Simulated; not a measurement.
# Sm2N6GeBaGaH, BLYP +U: a self-consistent calculation at fixed positions

Program: an electronic-structure code (development build), plane waves with its own PAW datasets. The cell is a stack of two films. It was generated, and needn't be a real material.

## Input

Lengths are in Å, energies in eV and positions fractional. Keys for the starting density, mixing and convergence are left out.

```yaml
crystal:
  lattice:
    - [4.890049, -0.009502, -0.017795]
    - [0.00866, -4.495453, -0.000377]
    - [-0.032893, 0.000764, 9.251191]
  atoms:
    - { symbol: Sm, position: [0.166498, 0.591231, 0.297224] }
    - { symbol: Sm, position: [0.658537, 0.09833, 0.055755] }
    - { symbol: "N", position: [0.667814, 0.588564, 0.415302] }
    - { symbol: "N", position: [0.181513, 0.350185, 0.063272] }
    - { symbol: "N", position: [0.682599, 0.583968, 0.174573] }
    - { symbol: "N", position: [0.164108, 0.829522, 0.062383] }
    - { symbol: "N", position: [0.920066, 0.084963, 0.293457] }
    - { symbol: "N", position: [0.417606, 0.079908, 0.292029] }
    - { symbol: Ge, position: [0.707958, 0.503185, 0.567777] }
    - { symbol: Ba, position: [0.247416, 0.494889, 0.865515] }
    - { symbol: Ga, position: [0.784283, 0.018398, 0.714995] }
    - { symbol: H, position: [0.122475, 0.9968, 0.725402] }
kpoints:
  mp_grid: { grid: [4, 4, 2], shift: [0.5, 0.0, 0.5] }
magnetization:
  spin_polarized: false
scf:
  occupations: { method: fermi_dirac }
hamiltonian:
  pseudopotentials: { kind: paw }
  xc: blyp
  hubbard:
    projectors: all-electron-ortho-atomic
    sites: [{ species: Sm, l: f, u_eff: 3.52 }]
basis:
  ecutwfc: 420
```

## Result

- Free energy: -32901.1695 eV per cell, -2741.7641 eV per atom (its zero depends on the PAW datasets)
- Energy extrapolated to zero smearing: -32900.9499 eV per cell
- Valence electrons: 100
- k-points at the start of the run: 16
- Spin: not polarised

Electrons near each atom are the smooth valence density's integral over a sphere (radii in Å: Sm 1.40, N 1.02, Ge 1.40, Ba 1.40, Ga 1.40, H 0.66). The spheres may overlap, only waves up to 11 Å⁻¹ are summed, and the values aren't ionic charges.

| Atom | Electrons |
|---|---|
| Sm 1 | 13.70 |
| Sm 2 | 13.75 |
| N 3 | 5.13 |
| N 4 | 4.81 |
| N 5 | 4.43 |
| N 6 | 4.52 |
| N 7 | 4.37 |
| N 8 | 4.37 |
| Ge 9 | 14.27 |
| Ba 10 | 7.86 |
| Ga 11 | 12.05 |
| H 12 | 0.69 |

Eigenvalues of the Hubbard occupation matrices (for one spin):

- Sm 1 4f: 0.01 0.01 0.01 0.01 0.81 0.86 0.94
- Sm 2 4f: 0.01 0.01 0.01 0.01 0.84 0.90 0.93

Long-wave Fourier components of the smooth valence density, as its integral over the cell times exp(-iG·r), in electrons:

| h k l | d, Å | Re | Im |
|---|---|---|---|
| 0 0 1 | 9.251 | 4.81 | -13.9 |
| 1 0 0 | 4.890 | -0.41 | 14.9 |
| 0 0 2 | 4.625 | -6.29 | -10.1 |
| 0 1 0 | 4.495 | -6.42 | -1.15 |
| 1 0 -1 | 4.336 | 12.9 | -11.8 |
| 1 0 1 | 4.310 | -14.3 | -13.0 |
| 0 1 -1 | 4.043 | 10.5 | -13.8 |
| 0 1 1 | 4.043 | 18.1 | -0.97 |
| 1 0 -2 | 3.373 | -30.4 | 2.78 |
| 1 0 2 | 3.348 | 10.9 | 11.5 |
| 1 1 0 | 3.316 | 6.30 | 15.1 |
| 1 -1 0 | 3.303 | -6.72 | 7.32 |
| 0 1 -2 | 3.224 | -3.51 | 2.27 |
| 0 1 2 | 3.224 | -13.0 | -10.5 |

This state isn't known to be the ground state.
